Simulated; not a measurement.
# Cd4P6Br2, r2SCAN with spin-orbit coupling: a self-consistent calculation at fixed positions

Program: an electronic-structure code (development build), plane waves with its own PAW datasets. The cell is strained, with displaced atoms. It was generated, and needn't be a real material.

## Input

Lengths are in Å, energies in eV and positions fractional. Keys for the starting density, mixing and convergence are left out.

```yaml
crystal:
  lattice:
    - [4.108433, 4.637223, 0.031935]
    - [4.118946, -4.646566, 0.011626]
    - [1.332202, -0.018123, -7.631521]
  atoms:
    - { symbol: Cd, position: [0.158961, 0.855944, 0.993305] }
    - { symbol: Cd, position: [0.856801, 0.128218, 0.50883] }
    - { symbol: Cd, position: [0.654247, 0.346081, 0.911137] }
    - { symbol: Cd, position: [0.360652, 0.646771, 0.41809] }
    - { symbol: P, position: [0.169148, 0.097025, 0.690089] }
    - { symbol: P, position: [0.078291, 0.157551, 0.182833] }
    - { symbol: P, position: [0.042021, 0.454039, 0.985071] }
    - { symbol: P, position: [0.442915, 0.032163, 0.499515] }
    - { symbol: P, position: [0.416356, 0.347925, 0.214526] }
    - { symbol: P, position: [0.339198, 0.415755, 0.706327] }
    - { symbol: Br, position: [0.633982, 0.885532, 0.942167] }
    - { symbol: Br, position: [0.864474, 0.629639, 0.420891] }
kpoints:
  mp_grid: { grid: [3, 3, 3], shift: [0.5, 0.0, 0.5] }
magnetization:
  noncollinear: true
  spin_orbit: true
scf:
  occupations: { method: fermi_dirac, width: 0.1159 }
hamiltonian:
  pseudopotentials: { kind: paw_fr }
  xc: r2scan
basis:
  ecutwfc: 500
```

## Result

- Free energy: -43175.6430 eV per cell, -3597.9702 eV per atom (its zero depends on the PAW datasets)
- Energy extrapolated to zero smearing: -43175.6414 eV per cell
- Valence electrons: 124
- k-points at the start of the run: 14
- Spin: spinor wavefunctions, with every site's spin moment under 0.01 μB

Electrons near each atom are the smooth valence density's integral over a sphere (radii in Å: Cd 1.40, P 1.39, Br 1.40). The spheres may overlap, only waves up to 11 Å⁻¹ are summed, and the values aren't ionic charges.

| Atom | Electrons |
|---|---|
| Cd 1 | 18.72 |
| Cd 2 | 18.68 |
| Cd 3 | 18.69 |
| Cd 4 | 18.75 |
| P 5 | 4.76 |
| P 6 | 4.50 |
| P 7 | 4.41 |
| P 8 | 4.45 |
| P 9 | 4.31 |
| P 10 | 4.52 |
| Br 11 | 6.08 |
| Br 12 | 6.06 |

Long-wave Fourier components of the smooth valence density, as its integral over the cell times exp(-iG·r), in electrons:

| h k l | d, Å | Re | Im |
|---|---|---|---|
| 0 0 1 | 7.638 | -0.12 | 2.14 |
| 0 1 0 | 6.113 | 2.60 | -3.86 |
| 1 0 0 | 6.104 | -0.85 | -4.27 |
| 0 1 1 | 5.104 | 12.7 | 4.68 |
| 1 0 1 | 5.082 | -10.2 | -4.33 |
| 1 -1 0 | 4.642 | -10.8 | 1.67 |
| 1 0 -1 | 4.507 | 11.3 | -1.70 |
| 0 1 -1 | 4.499 | -12.8 | -2.61 |
| 1 1 0 | 4.056 | 48.8 | -0.86 |
| 1 -1 -1 | 3.974 | -16.4 | -43.0 |
| 1 -1 1 | 3.959 | 6.18 | -46.8 |
| 1 1 1 | 3.859 | -0.82 | 0.17 |
| 0 0 2 | 3.819 | 47.5 | 27.0 |
| 0 1 2 | 3.444 | 3.72 | -8.01 |

This state isn't known to be the ground state.
